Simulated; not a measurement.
# K2SnF6, a composed functional: a self-consistent calculation at fixed positions

Program: an electronic-structure code (development build), plane waves with its own PAW datasets. The cell is a known structure type with other elements put in, at an estimated volume. It was generated, and needn't be a real material.

## Input

Lengths are in Å, energies in eV and positions fractional. Keys for the starting density, mixing and convergence are left out.

```yaml
crystal:
  lattice:
    - [0.0, 4.132884, 4.132884]
    - [4.132884, 0.0, 4.132884]
    - [4.132884, 4.132884, 0.0]
  atoms:
    - { symbol: K, position: [0.25, 0.25, 0.25] }
    - { symbol: K, position: [0.75, 0.75, 0.75] }
    - { symbol: Sn, position: [0.0, 0.0, 0.0] }
    - { symbol: F, position: [0.7934, 0.2066, 0.2066] }
    - { symbol: F, position: [0.2066, 0.7934, 0.2066] }
    - { symbol: F, position: [0.2066, 0.7934, 0.7934] }
    - { symbol: F, position: [0.7934, 0.2066, 0.7934] }
    - { symbol: F, position: [0.2066, 0.2066, 0.7934] }
    - { symbol: F, position: [0.7934, 0.7934, 0.2066] }
kpoints:
  mp_grid: { grid: [4, 4, 4], shift: [0.0, 0.0, 0.0] }
magnetization:
  spin_polarized: false
scf:
  occupations: { method: gaussian, width: 0.0951 }
  lower_state_search: "off"
hamiltonian:
  pseudopotentials: { kind: paw }
  xc: { exchange: b88, correlation: vwn5 }
basis:
  ecutwfc: 420
```

## Result

- Free energy: -14141.7921 eV per cell, -1571.3102 eV per atom (its zero depends on the PAW datasets)
- Energy extrapolated to zero smearing: -14141.7921 eV per cell
- Valence electrons: 74
- k-points at the start of the run: 8
- Spin: not polarised

Electrons near each atom are the smooth valence density's integral over a sphere (radii in Å: K 1.40, Sn 1.40, F 0.96). The spheres may overlap, only waves up to 11 Å⁻¹ are summed, and the values aren't ionic charges.

| Atom | Electrons |
|---|---|
| K 1 | 7.81 |
| K 2 | 7.81 |
| Sn 3 | 16.98 |
| F 4 | 6.95 |
| F 5 | 6.95 |
| F 6 | 6.95 |
| F 7 | 6.95 |
| F 8 | 6.95 |
| F 9 | 6.95 |

Long-wave Fourier components of the smooth valence density, as its integral over the cell times exp(-iG·r), in electrons:

| h k l | d, Å | Re | Im |
|---|---|---|---|
| 0 0 1 | 4.772 | 21.0 | 0.00 |
| 0 1 0 | 4.772 | 21.0 | 0.00 |
| 1 0 0 | 4.772 | 21.0 | 0.00 |
| 1 1 1 | 4.772 | 21.0 | 0.00 |
| 0 1 1 | 4.133 | 11.7 | 0.00 |
| 1 0 1 | 4.133 | 11.7 | 0.00 |
| 1 1 0 | 4.133 | 11.7 | 0.00 |
| 0 1 -1 | 2.922 | 10.1 | 0.00 |
| 1 0 -1 | 2.922 | 10.1 | 0.00 |
| 1 1 2 | 2.922 | 10.1 | 0.00 |
| 1 2 1 | 2.922 | 10.1 | 0.00 |
| 1 -1 0 | 2.922 | 10.1 | 0.00 |
| 2 1 1 | 2.922 | 10.1 | 0.00 |
| 1 1 -1 | 2.492 | 5.04 | 0.00 |

This state isn't known to be the ground state.
